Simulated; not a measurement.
# Ca6N2P2, PBE: a self-consistent calculation at fixed positions

Program: an electronic-structure code (development build), plane waves with its own PAW datasets. The cell is a slab in vacuum. It was generated, and needn't be a real material.

## Input

Lengths are in Å, energies in eV and positions fractional. Keys for the starting density, mixing and convergence are left out.

```yaml
crystal:
  lattice:
    - [6.769915, 0.0, 0.0]
    - [-0.065578, -4.937336, 0.0]
    - [0.0, 0.0, 22.24772296]
  atoms:
    - { symbol: Ca, position: [0.849757, 0.487728, 0.46786035] }
    - { symbol: Ca, position: [0.363825, 0.477184, 0.60937041] }
    - { symbol: Ca, position: [0.624629, 0.974132, 0.39043693] }
    - { symbol: Ca, position: [0.159985, 0.968373, 0.5326294] }
    - { symbol: Ca, position: [0.363271, 0.515039, 0.46247442] }
    - { symbol: Ca, position: [0.894266, 0.462464, 0.60956307] }
    - { symbol: "N", position: [0.641829, 0.497506, 0.39425294] }
    - { symbol: "N", position: [0.154944, 0.513418, 0.5349072] }
    - { symbol: P, position: [0.141271, 0.003024, 0.39344748] }
    - { symbol: P, position: [0.64421, 0.951796, 0.54345469] }
kpoints:
  mp_grid: { grid: [3, 4, 1], shift: [0.5, 0.0, 0.0] }
magnetization:
  spin_polarized: false
scf:
  occupations: { method: fermi_dirac }
hamiltonian:
  pseudopotentials: { kind: paw }
  xc: pbe
basis:
  ecutwfc: 420
efield:
  axis: 3
  dipole_correction: true
```

## Result

- Free energy: -13183.5686 eV per cell, -1318.3569 eV per atom (its zero depends on the PAW datasets)
- Energy extrapolated to zero smearing: -13183.4231 eV per cell
- Valence electrons: 80
- k-points at the start of the run: 7
- Spin: not polarised

Electrons near each atom are the smooth valence density's integral over a sphere (radii in Å: Ca 1.40, N 1.02, P 1.39). The spheres may overlap, only waves up to 11 Å⁻¹ are summed, and the values aren't ionic charges.

| Atom | Electrons |
|---|---|
| Ca 1 | 8.63 |
| Ca 2 | 8.57 |
| Ca 3 | 8.42 |
| Ca 4 | 8.58 |
| Ca 5 | 8.67 |
| Ca 6 | 8.43 |
| N 7 | 4.62 |
| N 8 | 4.85 |
| P 9 | 4.08 |
| P 10 | 4.21 |

Long-wave Fourier components of the smooth valence density, as its integral over the cell times exp(-iG·r), in electrons:

| h k l | d, Å | Re | Im |
|---|---|---|---|
| 0 0 1 | 22.248 | -69.1 | 0.15 |
| 0 0 2 | 11.124 | 41.9 | -0.03 |
| 0 0 3 | 7.416 | -11.7 | -0.16 |
| 1 0 0 | 6.769 | -1.00 | -2.35 |
| 1 0 1 | 6.476 | 6.11 | 9.08 |
| 1 0 -1 | 6.476 | -6.23 | -2.64 |
| 1 0 2 | 5.783 | -7.15 | -14.8 |
| 1 0 -2 | 5.783 | 12.7 | 3.86 |
| 0 0 4 | 5.562 | -9.24 | 0.15 |
| 1 0 3 | 5.000 | 4.24 | 17.2 |
| 1 0 -3 | 5.000 | -16.2 | -1.35 |
| 0 1 0 | 4.937 | -17.3 | 1.41 |
| 0 1 1 | 4.820 | 17.0 | -10.1 |
| 0 1 -1 | 4.820 | 13.3 | 6.68 |

This state isn't known to be the ground state.
